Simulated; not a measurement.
# Ho2Te2, PBE: a self-consistent calculation at fixed positions

Program: an electronic-structure code (development build), plane waves with its own PAW datasets. The cell matches entry 4031650 of the Crystallography Open Database, at 0.992 times its volume per atom.

## Input

Lengths are in Å, energies in eV and positions fractional. Keys for the starting density, mixing and convergence are left out.

```yaml
crystal:
  lattice:
    - [3.02739836, 3.02739836, 6.05479672]
    - [6.05479672, 3.02739836, 3.02739836]
    - [3.02739836, 6.05479672, 3.02739836]
  atoms:
    - { symbol: Ho, position: [0.0, 0.0, 0.0], spin: 4.0 }
    - { symbol: Ho, position: [0.5, 0.5, 0.5], spin: -4.0 }
    - { symbol: Te, position: [0.25, 0.25, 0.25], spin: 0.0 }
    - { symbol: Te, position: [0.75, 0.75, 0.75], spin: 0.0 }
kpoints:
  mp_grid: { grid: [5, 5, 5], shift: [0.0, 0.0, 0.0] }
magnetization:
  spin_polarized: true
scf:
  occupations: { method: fermi_dirac, width: 0.0945 }
hamiltonian:
  pseudopotentials: { kind: paw }
  xc: pbe
basis:
  ecutwfc: 420
```

## Result

- Free energy: -36604.5262 eV per cell, -9151.1315 eV per atom (its zero depends on the PAW datasets)
- Energy extrapolated to zero smearing: -36604.4266 eV per cell
- Valence electrons: 74
- k-points at the start of the run: 19
- Spin: collinear
- Total spin moment of the cell: about 0.0 μB

Electrons near each atom are the smooth valence density's integral over a sphere (radii in Å: Ho 1.40, Te 1.40). The spheres may overlap, only waves up to 11 Å⁻¹ are summed, and the values aren't ionic charges. The spin moments are the program's own, from other spheres that don't overlap.

| Atom | Electrons | Spin moment, μB |
|---|---|---|
| Ho 1 | 18.98 | 3.37 |
| Ho 2 | 18.98 | -3.37 |
| Te 3 | 14.35 | 0.00 |
| Te 4 | 14.35 | 0.00 |

Long-wave Fourier components of the smooth valence density, as its integral over the cell times exp(-iG·r), in electrons:

| h k l | d, Å | Re | Im |
|---|---|---|---|
| 0 1 1 | 3.496 | 8.47 | 0.00 |
| 1 0 1 | 3.496 | 8.47 | 0.00 |
| 1 1 0 | 3.496 | 8.47 | 0.00 |
| 2 2 2 | 3.496 | 8.46 | 0.00 |
| 1 1 2 | 3.027 | 46.3 | 0.00 |
| 1 2 1 | 3.027 | 46.3 | 0.00 |
| 2 1 1 | 3.027 | 46.3 | 0.00 |
| 0 1 -1 | 2.141 | 33.4 | 0.00 |
| 1 0 -1 | 2.141 | 33.4 | 0.00 |
| 1 -1 0 | 2.141 | 33.4 | 0.00 |
| 2 3 3 | 2.141 | 33.4 | 0.00 |
| 3 2 3 | 2.141 | 33.4 | 0.00 |
| 3 3 2 | 2.141 | 33.4 | 0.00 |
| 0 0 2 | 1.826 | 6.39 | 0.00 |

This state isn't known to be the ground state. An open f shell has many self-consistent states, and a run often ends in a higher one.
